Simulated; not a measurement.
# Ba4Mg2P4, r2SCAN: a self-consistent calculation at fixed positions

Program: an electronic-structure code (development build), plane waves with its own PAW datasets. The cell is a known structure type with other elements put in, at an estimated volume. It was generated, and needn't be a real material.

## Input

Lengths are in Å, energies in eV and positions fractional. Keys for the starting density, mixing and convergence are left out.

```yaml
crystal:
  lattice:
    - [0.0, 0.0, 6.473023]
    - [6.849137, 0.0, 0.0]
    - [3.424569, 6.644353, -3.236511]
  atoms:
    - { symbol: Ba, position: [0.3597, 0.83148, 0.7194] }
    - { symbol: Ba, position: [0.6403, 0.16852, 0.2806] }
    - { symbol: Ba, position: [0.1403, 0.55088, 0.2806] }
    - { symbol: Ba, position: [0.8597, 0.44912, 0.7194] }
    - { symbol: Mg, position: [0.25, 0.0, 0.0] }
    - { symbol: Mg, position: [0.75, 0.0, 0.0] }
    - { symbol: P, position: [0.10649, 0.09359, 0.21298] }
    - { symbol: P, position: [0.89351, 0.90641, 0.78702] }
    - { symbol: P, position: [0.39351, 0.30657, 0.78702] }
    - { symbol: P, position: [0.60649, 0.69343, 0.21298] }
kpoints:
  mp_grid: { grid: [3, 3, 3], shift: [0.0, 0.0, 0.0] }
magnetization:
  spin_polarized: false
scf:
  occupations: { method: methfessel_paxton, width: 0.0501 }
  lower_state_search: "off"
hamiltonian:
  pseudopotentials: { kind: paw }
  xc: r2scan
basis:
  ecutwfc: 500
```

## Result

- Free energy: -30759.1504 eV per cell, -3075.9150 eV per atom (its zero depends on the PAW datasets)
- Energy extrapolated to zero smearing: -30759.1504 eV per cell
- Valence electrons: 80
- k-points at the start of the run: 8
- Spin: not polarised

Electrons near each atom are the smooth valence density's integral over a sphere (radii in Å: Ba 1.40, Mg 1.40, P 1.39). The spheres may overlap, only waves up to 11 Å⁻¹ are summed, and the values aren't ionic charges.

| Atom | Electrons |
|---|---|
| Ba 1 | 7.36 |
| Ba 2 | 7.36 |
| Ba 3 | 7.36 |
| Ba 4 | 7.36 |
| Mg 5 | 9.20 |
| Mg 6 | 9.20 |
| P 7 | 4.52 |
| P 8 | 4.52 |
| P 9 | 4.52 |
| P 10 | 4.52 |

Long-wave Fourier components of the smooth valence density, as its integral over the cell times exp(-iG·r), in electrons:

| h k l | d, Å | Re | Im |
|---|---|---|---|
| 0 0 1 | 6.644 | 16.3 | 0.00 |
| 0 1 0 | 6.088 | 15.1 | 0.00 |
| 0 1 1 | 6.088 | 15.1 | 0.00 |
| 1 1 1 | 3.840 | 7.30 | 0.00 |
| 1 1 -1 | 3.840 | -7.30 | 0.00 |
| 1 -1 0 | 3.840 | -7.30 | 0.00 |
| 1 -1 -2 | 3.840 | 7.30 | 0.00 |
| 0 1 2 | 3.720 | 19.9 | 0.00 |
| 0 1 -1 | 3.720 | 19.9 | 0.00 |
| 0 2 1 | 3.425 | -5.59 | 0.00 |
| 0 0 2 | 3.322 | -8.50 | 0.00 |
| 2 0 -1 | 3.236 | 9.82 | 0.00 |
| 0 2 0 | 3.044 | 14.8 | 0.00 |
| 0 2 2 | 3.044 | 14.8 | 0.00 |

This state isn't known to be the ground state.
